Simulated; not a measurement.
# TiCs2Cl6, r2SCAN: a self-consistent calculation at fixed positions

Program: an electronic-structure code (development build), plane waves with its own PAW datasets. The cell is a known structure type with other elements put in, then strained and with its atoms displaced. It was generated, and needn't be a real material.

## Input

Lengths are in Å, energies in eV and positions fractional. Keys for the starting density, mixing and convergence are left out.

```yaml
crystal:
  lattice:
    - [0.143569, 5.070253, 5.03648]
    - [4.989537, 0.244371, 4.935678]
    - [5.250625, 5.230539, -0.016718]
  atoms:
    - { symbol: Ti, position: [0.014625, 0.981615, 0.017581] }
    - { symbol: Cs, position: [0.257399, 0.258326, 0.254045] }
    - { symbol: Cs, position: [0.765888, 0.748666, 0.736101] }
    - { symbol: Cl, position: [0.76503, 0.250583, 0.235058] }
    - { symbol: Cl, position: [0.231349, 0.760674, 0.244858] }
    - { symbol: Cl, position: [0.234166, 0.77472, 0.753932] }
    - { symbol: Cl, position: [0.755602, 0.246927, 0.761291] }
    - { symbol: Cl, position: [0.218509, 0.235646, 0.779172] }
    - { symbol: Cl, position: [0.775203, 0.7661, 0.229079] }
kpoints:
  mp_grid: { grid: [3, 3, 3], shift: [0.5, 0.5, 0.5] }
magnetization:
  spin_polarized: false
scf:
  occupations: { method: methfessel_paxton, width: 0.135 }
  lower_state_search: "off"
hamiltonian:
  pseudopotentials: { kind: paw }
  xc: r2scan
basis:
  ecutwfc: 500
```

## Result

- Free energy: -20396.2316 eV per cell, -2266.2480 eV per atom (its zero depends on the PAW datasets)
- Energy extrapolated to zero smearing: -20396.2316 eV per cell
- Valence electrons: 72
- k-points at the start of the run: 14
- Spin: not polarised

Electrons near each atom are the smooth valence density's integral over a sphere (radii in Å: Ti 1.40, Cs 1.40, Cl 1.28). The spheres may overlap, only waves up to 11 Å⁻¹ are summed, and the values aren't ionic charges.

| Atom | Electrons |
|---|---|
| Ti 1 | 11.00 |
| Cs 2 | 6.70 |
| Cs 3 | 6.70 |
| Cl 4 | 6.23 |
| Cl 5 | 6.27 |
| Cl 6 | 6.23 |
| Cl 7 | 6.22 |
| Cl 8 | 6.27 |
| Cl 9 | 6.27 |

Long-wave Fourier components of the smooth valence density, as the integral over the cell of the density times exp(-iG·r), in electrons:

| h k l | d, Å | Re | Im |
|---|---|---|---|
| 0 0 1 | 5.964 | 12.5 | -1.04 |
| 1 1 1 | 5.938 | 13.7 | -0.86 |
| 1 0 0 | 5.719 | 14.3 | -0.72 |
| 0 1 0 | 5.567 | 11.9 | 0.90 |
| 0 1 1 | 5.035 | 8.99 | -0.39 |
| 1 0 1 | 5.016 | 8.78 | -1.35 |
| 1 1 0 | 4.993 | 9.40 | 0.52 |
| 1 1 2 | 3.706 | 7.47 | -1.99 |
| 1 0 -1 | 3.589 | 7.94 | -0.27 |
| 2 1 1 | 3.571 | 7.66 | -3.29 |
| 0 1 -1 | 3.507 | 7.27 | 0.29 |
| 1 2 1 | 3.503 | 7.45 | 0.50 |
| 1 -1 0 | 3.418 | 7.02 | -3.02 |
| 0 1 2 | 3.118 | 8.77 | -0.83 |

This state isn't known to be the ground state.
